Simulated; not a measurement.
# Li4Zn2Sn2Se8, r2SCAN: a self-consistent calculation at fixed positions

Program: an electronic-structure code (development build), plane waves with its own PAW datasets. The cell is strained, with displaced atoms. It was generated, and needn't be a real material.

## Input

Lengths are in Å, energies in eV and positions fractional. Keys for the starting density, mixing and convergence are left out.

```yaml
crystal:
  lattice:
    - [6.558187, 0.008579, -0.002685]
    - [0.009023, 6.910991, 0.003461]
    - [-0.010465, 0.004088, 8.166407]
  atoms:
    - { symbol: Li, position: [0.381695, 0.162466, 0.348067] }
    - { symbol: Li, position: [0.866385, 0.845957, 0.853911] }
    - { symbol: Li, position: [0.376289, 0.674976, 0.09002] }
    - { symbol: Li, position: [0.865666, 0.335207, 0.584599] }
    - { symbol: Zn, position: [0.366162, 0.671307, 0.617144] }
    - { symbol: Zn, position: [0.86601, 0.325176, 0.104905] }
    - { symbol: Sn, position: [0.868154, 0.810445, 0.356451] }
    - { symbol: Sn, position: [0.373616, 0.165439, 0.864548] }
    - { symbol: Se, position: [0.493905, 0.821898, 0.355216] }
    - { symbol: Se, position: [0.996162, 0.178682, 0.862573] }
    - { symbol: Se, position: [0.48009, 0.346931, 0.611169] }
    - { symbol: Se, position: [0.997909, 0.654562, 0.114942] }
    - { symbol: Se, position: [0.47748, 0.832052, 0.85655] }
    - { symbol: Se, position: [0.990046, 0.169471, 0.354106] }
    - { symbol: Se, position: [0.988621, 0.677072, 0.593375] }
    - { symbol: Se, position: [0.497119, 0.319493, 0.108245] }
kpoints:
  mp_grid: { grid: [3, 3, 3], shift: [0.5, 0.0, 0.0] }
magnetization:
  spin_polarized: false
scf:
  occupations: { method: fermi_dirac }
  lower_state_search: "off"
hamiltonian:
  pseudopotentials: { kind: paw }
  xc: r2scan
basis:
  ecutwfc: 500
```

## Result

- Free energy: -63388.1405 eV per cell, -3961.7588 eV per atom (its zero depends on the PAW datasets)
- Energy extrapolated to zero smearing: -63388.1405 eV per cell
- Valence electrons: 192
- k-points at the start of the run: 14
- Spin: not polarised

Electrons near each atom are the smooth valence density's integral over a sphere (radii in Å: Li 1.40, Zn 1.40, Sn 1.40, Se 1.40). The spheres may overlap, only waves up to 11 Å⁻¹ are summed, and the values aren't ionic charges.

| Atom | Electrons |
|---|---|
| Li 1 | 2.89 |
| Li 2 | 2.76 |
| Li 3 | 2.96 |
| Li 4 | 2.87 |
| Zn 5 | 11.35 |
| Zn 6 | 11.38 |
| Sn 7 | 12.51 |
| Sn 8 | 12.44 |
| Se 9 | 15.16 |
| Se 10 | 15.18 |
| Se 11 | 15.16 |
| Se 12 | 15.21 |
| Se 13 | 15.26 |
| Se 14 | 15.13 |
| Se 15 | 15.30 |
| Se 16 | 15.22 |

Long-wave Fourier components of the smooth valence density, as the integral over the cell of the density times exp(-iG·r), in electrons:

| h k l | d, Å | Re | Im |
|---|---|---|---|
| 0 0 1 | 8.166 | 0.70 | -1.93 |
| 0 1 0 | 6.911 | -1.41 | 0.50 |
| 1 0 0 | 6.558 | -0.33 | -1.63 |
| 0 1 1 | 5.278 | 5.37 | -24.0 |
| 0 1 -1 | 5.273 | -0.56 | -25.5 |
| 1 0 -1 | 5.118 | -20.6 | 17.9 |
| 1 0 1 | 5.109 | 18.9 | -18.3 |
| 1 1 0 | 4.763 | -1.26 | -0.96 |
| 1 -1 0 | 4.751 | -1.39 | -0.76 |
| 1 1 -1 | 4.115 | -8.47 | -11.4 |
| 1 1 1 | 4.114 | -4.72 | -7.30 |
| 1 -1 -1 | 4.110 | -10.3 | -7.57 |
| 1 -1 1 | 4.103 | -12.2 | -5.37 |
| 0 0 2 | 4.083 | 0.52 | 1.07 |

This state isn't known to be the ground state.
